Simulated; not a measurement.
# F5KRb2Tl, a composed functional: a self-consistent calculation at fixed positions

Program: an electronic-structure code (development build), plane waves with its own PAW datasets. The cell is a crystal's, with a point defect. It was generated, and needn't be a real material.

## Input

Lengths are in Å, energies in eV and positions fractional. Keys for the starting density, mixing and convergence are left out.

```yaml
crystal:
  lattice:
    - [0.019249, 4.720979, 4.662688]
    - [4.743507, -0.006622, 4.688559]
    - [4.737474, 4.740818, -0.000589]
  atoms:
    - { symbol: F, position: [0.762993, 0.242078, 0.252497] }
    - { symbol: F, position: [0.215612, 0.762186, 0.240261] }
    - { symbol: F, position: [0.238514, 0.7671, 0.765914] }
    - { symbol: F, position: [0.221322, 0.228548, 0.767663] }
    - { symbol: F, position: [0.780788, 0.768296, 0.219122] }
    - { symbol: K, position: [0.503627, 0.520236, 0.494674] }
    - { symbol: Rb, position: [0.260846, 0.252134, 0.23563] }
    - { symbol: Rb, position: [0.735515, 0.759031, 0.755328] }
    - { symbol: Tl, position: [7.6e-05, 0.020689, 0.002004] }
kpoints:
  mp_grid: { grid: [2, 2, 2], shift: [0, 0, 0] }
magnetization:
  spin_polarized: false
scf:
  occupations: { method: gaussian, width: 0.0529 }
hamiltonian:
  pseudopotentials: { kind: paw }
  xc: { preset: r2scan0, exx: 0.063 }
basis:
  ecutwfc: 500
```

## Result

The hybrid ran on the mesh above. Its free energy and density were then corrected to a 4×4×4 mesh, by adding the change that an r2SCAN run showed between the two meshes.

- Free energy: -23611.2652 eV per cell, -2623.4739 eV per atom (its zero depends on the PAW datasets)
- Valence electrons: 75
- k-points at the start of the run: 8
- Spin: not polarised

Electrons near each atom are the smooth valence density's integral over a sphere (radii in Å: F 0.96, K 1.40, Rb 1.40, Tl 1.40). The spheres may overlap, only waves up to 11 Å⁻¹ are summed, and the values aren't ionic charges.

| Atom | Electrons |
|---|---|
| F 1 | 6.71 |
| F 2 | 6.72 |
| F 3 | 6.70 |
| F 4 | 6.74 |
| F 5 | 6.70 |
| K 6 | 7.90 |
| Rb 7 | 7.43 |
| Rb 8 | 7.43 |
| Tl 9 | 11.36 |

Long-wave Fourier components of the smooth valence density, as its integral over the cell times exp(-iG·r), in electrons:

| h k l | d, Å | Re | Im |
|---|---|---|---|
| 0 1 0 | 5.458 | 6.54 | 6.30 |
| 0 0 1 | 5.448 | 6.90 | -7.01 |
| 1 1 1 | 5.447 | 7.01 | -7.09 |
| 1 0 0 | 5.418 | 6.95 | -6.38 |
| 1 0 1 | 4.734 | 23.9 | -2.54 |
| 0 1 1 | 4.731 | 10.5 | -0.22 |
| 1 1 0 | 4.676 | 11.0 | -1.50 |
| 1 1 2 | 3.351 | 17.0 | 0.04 |
| 1 -1 0 | 3.342 | 16.9 | -0.04 |
| 0 1 -1 | 3.336 | 17.1 | -0.98 |
| 1 2 1 | 3.335 | 5.18 | -2.17 |
| 2 1 1 | 3.317 | 17.7 | -5.48 |
| 1 0 -1 | 3.317 | 5.56 | 0.47 |
| 1 0 2 | 2.857 | 0.85 | 4.97 |

This state isn't known to be the ground state.
